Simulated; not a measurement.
# O2H2Tm, PBEsol: a self-consistent calculation at fixed positions

Program: an electronic-structure code (development build), plane waves with its own PAW datasets. The cell is disordered. It was generated, and needn't be a real material.

## Input

Lengths are in Å, energies in eV and positions fractional. Keys for the starting density, mixing and convergence are left out.

```yaml
crystal:
  lattice:
    - [3.180847, 0.167616, 0.108331]
    - [-0.654047, 4.071124, 0.374276]
    - [-0.220261, -0.556829, 4.109618]
  atoms:
    - { symbol: O, position: [0.858692, 0.80313, 0.771304] }
    - { symbol: O, position: [0.742141, 0.962391, 0.274885] }
    - { symbol: H, position: [0.437754, 0.842886, 0.933041] }
    - { symbol: H, position: [0.825654, 0.606852, 0.322297] }
    - { symbol: Tm, position: [0.302501, 0.325111, 0.633392] }
kpoints:
  mp_grid: { grid: [6, 5, 4], shift: [0.5, 0.0, 0.0] }
magnetization:
  spin_polarized: true
scf:
  occupations: { method: methfessel_paxton, width: 0.0249 }
hamiltonian:
  pseudopotentials: { kind: paw }
  xc: pbesol
basis:
  ecutwfc: 420
```

## Result

- Free energy: -13945.2144 eV per cell, -2789.0429 eV per atom (its zero depends on the PAW datasets)
- Energy extrapolated to zero smearing: -13945.2142 eV per cell
- Valence electrons: 37
- k-points at the start of the run: 60
- Spin: collinear
- Total spin moment of the cell: about -1.6 μB

Electrons near each atom are the smooth valence density's integral over a sphere (radii in Å: O 0.95, H 0.66, Tm 1.40). The spheres may overlap, only waves up to 11 Å⁻¹ are summed, and the values aren't ionic charges. The spin moments are the program's own, from other spheres that don't overlap.

| Atom | Electrons | Spin moment, μB |
|---|---|---|
| O 1 | 5.46 | -0.13 |
| O 2 | 5.41 | -0.11 |
| H 3 | 0.46 | 0.01 |
| H 4 | 0.52 | 0.01 |
| Tm 5 | 20.77 | -1.32 |

Long-wave Fourier components of the smooth valence density, as its integral over the cell times exp(-iG·r), in electrons:

| h k l | d, Å | Re | Im |
|---|---|---|---|
| 0 0 1 | 4.149 | -12.1 | 13.2 |
| 0 1 0 | 4.115 | -1.75 | -9.10 |
| 1 0 0 | 3.169 | -2.77 | -6.83 |
| 0 1 -1 | 2.977 | -2.61 | 17.7 |
| 0 1 1 | 2.869 | 11.9 | 2.35 |
| 1 -1 0 | 2.647 | 18.6 | 4.31 |
| 1 0 -1 | 2.555 | -8.31 | 9.63 |
| 1 0 1 | 2.482 | 14.0 | 7.13 |
| 1 1 0 | 2.393 | -12.9 | 15.7 |
| 1 -1 -1 | 2.233 | -11.1 | -13.5 |
| 1 -1 1 | 2.230 | -5.89 | 10.4 |
| 1 1 -1 | 2.114 | 12.1 | 0.66 |
| 0 0 2 | 2.074 | -7.26 | -9.75 |
| 0 2 0 | 2.058 | -6.63 | 12.8 |

This state isn't known to be the ground state. An open f shell has many self-consistent states, and a run often ends in a higher one.
